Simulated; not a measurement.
# Si2Se2Hf2, LDA: a self-consistent calculation at fixed positions

Program: an electronic-structure code (development build), plane waves with its own PAW datasets. The cell is a known structure type with other elements put in, at an estimated volume. It was generated, and needn't be a real material.

## Input

Lengths are in Å, energies in eV and positions fractional. Keys for the starting density, mixing and convergence are left out.

```yaml
crystal:
  lattice:
    - [3.608002, 0.0, 0.0]
    - [0.0, 3.608002, 0.0]
    - [0.0, 0.0, 8.200004]
  atoms:
    - { symbol: Si, position: [0.0, 0.0, 0.0] }
    - { symbol: Si, position: [0.5, 0.5, 0.0] }
    - { symbol: Se, position: [0.0, 0.5, 0.615] }
    - { symbol: Se, position: [0.5, 0.0, 0.385] }
    - { symbol: Hf, position: [0.0, 0.5, 0.269] }
    - { symbol: Hf, position: [0.5, 0.0, 0.731] }
kpoints:
  mp_grid: { grid: [5, 5, 3], shift: [0.0, 0.0, 0.0] }
magnetization:
  spin_polarized: false
scf:
  occupations: { method: gaussian, width: 0.2982 }
  lower_state_search: "off"
hamiltonian:
  pseudopotentials: { kind: paw }
  xc: lda
basis:
  ecutwfc: 420
```

## Result

- Free energy: -42943.9080 eV per cell, -7157.3180 eV per atom (its zero depends on the PAW datasets)
- Energy extrapolated to zero smearing: -42943.8650 eV per cell
- Valence electrons: 92
- k-points at the start of the run: 12
- Spin: not polarised

Electrons near each atom are the smooth valence density's integral over a sphere (radii in Å: Si 1.40, Se 1.40, Hf 1.40). The spheres may overlap, only waves up to 11 Å⁻¹ are summed, and the values aren't ionic charges.

| Atom | Electrons |
|---|---|
| Si 1 | 3.51 |
| Si 2 | 3.51 |
| Se 3 | 15.28 |
| Se 4 | 15.28 |
| Hf 5 | 24.07 |
| Hf 6 | 24.07 |

Long-wave Fourier components of the smooth valence density, as its integral over the cell times exp(-iG·r), in electrons:

| h k l | d, Å | Re | Im |
|---|---|---|---|
| 0 0 1 | 8.200 | -21.6 | 0.00 |
| 0 0 2 | 4.100 | -32.6 | 0.00 |
| 0 1 1 | 3.303 | 0.00 | 21.4 |
| 0 1 -1 | 3.303 | 0.00 | -21.4 |
| 1 0 1 | 3.303 | 0.00 | -21.4 |
| 1 0 -1 | 3.303 | 0.00 | 21.4 |
| 0 0 3 | 2.733 | 24.3 | 0.00 |
| 0 1 2 | 2.709 | 0.00 | 12.6 |
| 0 1 -2 | 2.709 | 0.00 | -12.6 |
| 1 0 2 | 2.709 | 0.00 | -12.6 |
| 1 0 -2 | 2.709 | 0.00 | 12.6 |
| 1 1 0 | 2.551 | -49.0 | 0.00 |
| 1 -1 0 | 2.551 | -49.0 | 0.00 |
| 1 1 1 | 2.436 | 18.5 | 0.00 |

This state isn't known to be the ground state.
